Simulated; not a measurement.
# Si2S2Zr2, revPBE0: a self-consistent calculation at fixed positions

Program: an electronic-structure code (development build), plane waves with its own PAW datasets. The cell is a known structure type with other elements put in, at an estimated volume. It was generated, and needn't be a real material.

## Input

Lengths are in Å, energies in eV and positions fractional. Keys for the starting density, mixing and convergence are left out.

```yaml
crystal:
  lattice:
    - [3.538661, 0.0, 0.0]
    - [0.0, 3.538661, 0.0]
    - [0.0, 0.0, 8.163137]
  atoms:
    - { symbol: Si, position: [0.0, 0.0, 0.0] }
    - { symbol: Si, position: [0.5, 0.5, 0.0] }
    - { symbol: S, position: [0.5, 0.0, 0.6219] }
    - { symbol: S, position: [0.0, 0.5, 0.3781] }
    - { symbol: Zr, position: [0.5, 0.0, 0.2574] }
    - { symbol: Zr, position: [0.0, 0.5, 0.7426] }
kpoints:
  mp_grid: { grid: [3, 3, 1], shift: [0, 0, 0] }
magnetization:
  spin_polarized: false
scf:
  occupations: { method: fermi_dirac }
hamiltonian:
  pseudopotentials: { kind: paw }
  xc: revpbe0
basis:
  ecutwfc: 420
```

## Result

The hybrid ran on the mesh above. Its free energy and density were then corrected to a 5×5×3 mesh, by adding the change that a revPBE run showed between the two meshes.

- Free energy: -11472.0749 eV per cell, -1912.0125 eV per atom (its zero depends on the PAW datasets)
- Valence electrons: 44
- k-points at the start of the run: 3
- Spin: not polarised

Electrons near each atom are the smooth valence density's integral over a sphere (radii in Å: Si 1.40, S 1.32, Zr 1.40). The spheres may overlap, only waves up to 11 Å⁻¹ are summed, and the values aren't ionic charges.

| Atom | Electrons |
|---|---|
| Si 1 | 3.71 |
| Si 2 | 3.71 |
| S 3 | 5.45 |
| S 4 | 5.45 |
| Zr 5 | 10.04 |
| Zr 6 | 10.04 |

Long-wave Fourier components of the smooth valence density, as its integral over the cell times exp(-iG·r), in electrons:

| h k l | d, Å | Re | Im |
|---|---|---|---|
| 0 0 1 | 8.163 | -1.93 | 0.00 |
| 0 0 2 | 4.082 | -11.3 | 0.00 |
| 0 1 1 | 3.247 | 0.00 | -8.62 |
| 0 1 -1 | 3.247 | 0.00 | 8.62 |
| 1 0 1 | 3.247 | 0.00 | 8.62 |
| 1 0 -1 | 3.247 | 0.00 | -8.62 |
| 0 0 3 | 2.721 | 5.61 | 0.00 |
| 0 1 2 | 2.674 | 0.00 | -3.40 |
| 0 1 -2 | 2.674 | 0.00 | 3.40 |
| 1 0 2 | 2.674 | 0.00 | 3.40 |
| 1 0 -2 | 2.674 | 0.00 | -3.40 |
| 1 1 0 | 2.502 | -11.7 | 0.00 |
| 1 -1 0 | 2.502 | -11.7 | 0.00 |
| 1 1 1 | 2.392 | 3.52 | 0.00 |

This state isn't known to be the ground state.
